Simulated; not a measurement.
# FeF3Na, PBE +U: a self-consistent calculation at fixed positions

Program: an electronic-structure code (development build), plane waves with its own PAW datasets. The cell is a known structure type with other elements put in, at an estimated volume. It was generated, and needn't be a real material.

## Input

Lengths are in Å, energies in eV and positions fractional. Keys for the starting density, mixing and convergence are left out.

```yaml
crystal:
  lattice:
    - [4.24926355, 0.0, 0.0]
    - [0.0, 4.24926355, 0.0]
    - [0.0, 0.0, 4.24926355]
  atoms:
    - { symbol: Fe, position: [0.0, 0.0, 0.0], spin: 4.0 }
    - { symbol: F, position: [0.5, 0.0, 0.0] }
    - { symbol: F, position: [0.0, 0.5, 0.0] }
    - { symbol: F, position: [0.0, 0.0, 0.5] }
    - { symbol: Na, position: [0.5, 0.5, 0.5] }
kpoints:
  mp_grid: { grid: [4, 4, 4], shift: [0.5, 0.5, 0.5] }
magnetization:
  spin_polarized: true
scf:
  occupations: { method: gaussian, width: 0.0527 }
hamiltonian:
  pseudopotentials: { kind: paw }
  xc: pbe
  hubbard:
    projectors: all-electron-ortho-atomic
    sites: [{ species: Fe, l: d, u_eff: 4.28 }]
basis:
  ecutwfc: 420
```

## Result

- Free energy: -8393.7740 eV per cell, -1678.7548 eV per atom (its zero depends on the PAW datasets)
- Energy extrapolated to zero smearing: -8393.7740 eV per cell
- Valence electrons: 46
- k-points at the start of the run: 32 (the crystal's symmetry wasn't imposed)
- Spin: collinear
- Total spin moment of the cell: about 4.0 μB

Electrons near each atom are the smooth valence density's integral over a sphere (radii in Å: Fe 1.40, F 0.96, Na 1.40). The spheres may overlap, only waves up to 11 Å⁻¹ are summed, and the values aren't ionic charges. The spin moments are the program's own, from other spheres that don't overlap.

| Atom | Electrons | Spin moment, μB |
|---|---|---|
| Fe 1 | 15.11 | 3.52 |
| F 2 | 6.69 | 0.04 |
| F 3 | 6.70 | 0.05 |
| F 4 | 6.70 | 0.05 |
| Na 5 | 8.06 | 0.00 |

Eigenvalues of the Hubbard occupation matrices (spin up; spin down):

- Fe 1 3d: 1.00 1.00 1.00 1.00 1.00; 0.03 0.03 0.07 0.07 1.00

Long-wave Fourier components of the smooth valence density, as the integral over the cell of the density times exp(-iG·r), in electrons:

| h k l | d, Å | Re | Im |
|---|---|---|---|
| 0 0 1 | 4.249 | 12.0 | 0.00 |
| 0 1 0 | 4.249 | 12.0 | 0.00 |
| 1 0 0 | 4.249 | 11.9 | 0.00 |
| 0 1 1 | 3.005 | 12.5 | 0.00 |
| 0 1 -1 | 3.005 | 12.3 | 0.00 |
| 1 0 1 | 3.005 | 12.3 | 0.00 |
| 1 0 -1 | 3.005 | 12.3 | 0.00 |
| 1 1 0 | 3.005 | 12.3 | 0.00 |
| 1 -1 0 | 3.005 | 12.3 | 0.00 |
| 1 1 1 | 2.453 | -10.5 | 0.00 |
| 1 1 -1 | 2.453 | -10.6 | 0.00 |
| 1 -1 1 | 2.453 | -10.6 | 0.00 |
| 1 -1 -1 | 2.453 | -10.5 | 0.00 |
| 0 0 2 | 2.125 | 27.3 | 0.00 |

This state isn't known to be the ground state.
